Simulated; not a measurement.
# Li2Ni2Sn8, RPBE: a self-consistent calculation at fixed positions

Program: an electronic-structure code (development build), plane waves with its own PAW datasets. The cell is a known structure type with other elements put in, then strained and with its atoms displaced. It was generated, and needn't be a real material.

## Input

Lengths are in Å, energies in eV and positions fractional. Keys for the starting density, mixing and convergence are left out.

```yaml
crystal:
  lattice:
    - [-0.087672, 6.364632, 0.026296]
    - [6.574226, -0.087672, -0.094006]
    - [3.324364, 3.115798, -5.614441]
  atoms:
    - { symbol: Li, position: [0.969881, 0.993273, 0.012986] }
    - { symbol: Li, position: [0.452956, 0.483883, 0.018836] }
    - { symbol: Ni, position: [0.256214, 0.219592, 0.508591] }
    - { symbol: Ni, position: [0.797821, 0.793884, 0.463506] }
    - { symbol: Sn, position: [0.679474, 0.482901, 0.294599] }
    - { symbol: Sn, position: [0.493716, 0.054931, 0.249394] }
    - { symbol: Sn, position: [0.967564, 0.162196, 0.273996] }
    - { symbol: Sn, position: [0.147288, 0.692165, 0.266216] }
    - { symbol: Sn, position: [0.831397, 0.302648, 0.710848] }
    - { symbol: Sn, position: [0.994792, 0.814229, 0.694568] }
    - { symbol: Sn, position: [0.467936, 0.990736, 0.709856] }
    - { symbol: Sn, position: [0.306177, 0.486859, 0.707372] }
kpoints:
  mp_grid: { grid: [3, 3, 3], shift: [0.0, 0.5, 0.0] }
magnetization:
  spin_polarized: false
scf:
  occupations: { method: fermi_dirac }
  lower_state_search: "off"
hamiltonian:
  pseudopotentials: { kind: paw }
  xc: rpbe
basis:
  ecutwfc: 420
```

## Result

- Free energy: -60360.5701 eV per cell, -5030.0475 eV per atom (its zero depends on the PAW datasets)
- Energy extrapolated to zero smearing: -60360.4974 eV per cell
- Valence electrons: 154
- k-points at the start of the run: 14
- Spin: not polarised

Electrons near each atom are the smooth valence density's integral over a sphere (radii in Å: Li 1.40, Ni 1.38, Sn 1.40). The spheres may overlap, only waves up to 11 Å⁻¹ are summed, and the values aren't ionic charges.

| Atom | Electrons |
|---|---|
| Li 1 | 3.03 |
| Li 2 | 2.86 |
| Ni 3 | 17.95 |
| Ni 4 | 18.19 |
| Sn 5 | 12.37 |
| Sn 6 | 12.34 |
| Sn 7 | 12.66 |
| Sn 8 | 12.40 |
| Sn 9 | 12.32 |
| Sn 10 | 12.40 |
| Sn 11 | 12.36 |
| Sn 12 | 12.25 |

Long-wave Fourier components of the smooth valence density, as its integral over the cell times exp(-iG·r), in electrons:

| h k l | d, Å | Re | Im |
|---|---|---|---|
| 0 1 1 | 5.734 | -4.00 | -1.44 |
| 0 1 0 | 5.592 | 9.81 | -5.26 |
| 0 0 1 | 5.579 | -46.4 | -4.56 |
| 1 0 0 | 5.545 | 8.00 | -0.58 |
| 1 0 1 | 5.509 | 3.15 | -1.91 |
| 1 -1 0 | 4.634 | 10.6 | -9.94 |
| 1 1 1 | 4.511 | 17.4 | -8.39 |
| 1 -1 -1 | 3.610 | -16.7 | 8.28 |
| 1 1 2 | 3.532 | -23.3 | 1.61 |
| 1 -1 1 | 3.520 | -29.0 | 4.44 |
| 1 1 0 | 3.483 | -12.6 | 11.3 |
| 0 2 1 | 3.285 | -1.74 | -2.85 |
| 0 1 2 | 3.277 | -1.72 | -0.61 |
| 1 0 -1 | 3.222 | -13.1 | 0.83 |

This state isn't known to be the ground state.
